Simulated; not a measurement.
# Er2Na4, PBE: a self-consistent calculation at fixed positions

Program: an electronic-structure code (development build), plane waves with its own PAW datasets. The cell is a known structure type with other elements put in, then strained and with its atoms displaced. It was generated, and needn't be a real material.

## Input

Lengths are in Å, energies in eV and positions fractional. Keys for the starting density, mixing and convergence are left out.

```yaml
crystal:
  lattice:
    - [-0.010971, 4.009036, 4.054974]
    - [4.026767, -0.006628, 4.050632]
    - [4.051825, 4.029751, -0.031685]
  atoms:
    - { symbol: Er, position: [0.011963, 0.016151, 0.989926], spin: 3.0 }
    - { symbol: Er, position: [0.272593, 0.238326, 0.238442], spin: -3.0 }
    - { symbol: Na, position: [0.614494, 0.611178, 0.63667] }
    - { symbol: Na, position: [0.109434, 0.611351, 0.644088] }
    - { symbol: Na, position: [0.610368, 0.606163, 0.134923] }
    - { symbol: Na, position: [0.63211, 0.121879, 0.616094] }
kpoints:
  mp_grid: { grid: [4, 4, 4], shift: [0.5, 0.0, 0.0] }
magnetization:
  spin_polarized: true
scf:
  occupations: { method: fermi_dirac, width: 0.0194 }
hamiltonian:
  pseudopotentials: { kind: paw }
  xc: pbe
basis:
  ecutwfc: 420
```

## Result

- Free energy: -30116.2215 eV per cell, -5019.3702 eV per atom (its zero depends on the PAW datasets)
- Energy extrapolated to zero smearing: -30116.2068 eV per cell
- Valence electrons: 80
- k-points at the start of the run: 32
- Spin: collinear
- Total spin moment of the cell: about 0.0 μB

Electrons near each atom are the smooth valence density's integral over a sphere (radii in Å: Er 1.40, Na 1.40). The spheres may overlap, only waves up to 11 Å⁻¹ are summed, and the values aren't ionic charges. The spin moments are the program's own, from other spheres that don't overlap.

| Atom | Electrons | Spin moment, μB |
|---|---|---|
| Er 1 | 19.99 | 2.51 |
| Er 2 | 19.99 | -2.51 |
| Na 3 | 8.54 | 0.00 |
| Na 4 | 8.55 | 0.00 |
| Na 5 | 8.55 | 0.01 |
| Na 6 | 8.55 | 0.00 |

Long-wave Fourier components of the smooth valence density, as its integral over the cell times exp(-iG·r), in electrons:

| h k l | d, Å | Re | Im |
|---|---|---|---|
| 0 0 1 | 4.701 | 8.85 | -5.57 |
| 1 0 0 | 4.669 | 4.42 | -8.36 |
| 0 1 0 | 4.662 | 6.92 | -10.4 |
| 1 1 1 | 4.652 | 7.82 | 4.20 |
| 1 1 0 | 4.069 | 1.28 | -1.69 |
| 0 1 1 | 4.045 | -0.96 | -3.16 |
| 1 0 1 | 4.023 | 0.02 | 0.97 |
| 1 0 -1 | 2.881 | 27.8 | -7.08 |
| 0 1 -1 | 2.870 | 27.8 | -0.88 |
| 1 1 2 | 2.857 | 27.9 | -0.02 |
| 1 2 1 | 2.856 | 27.4 | -0.65 |
| 2 1 1 | 2.851 | 27.5 | -5.07 |
| 1 -1 0 | 2.847 | 27.6 | -2.59 |
| 1 1 -1 | 2.461 | 19.9 | -22.6 |

This state isn't known to be the ground state. An open f shell has many self-consistent states, and a run often ends in a higher one.
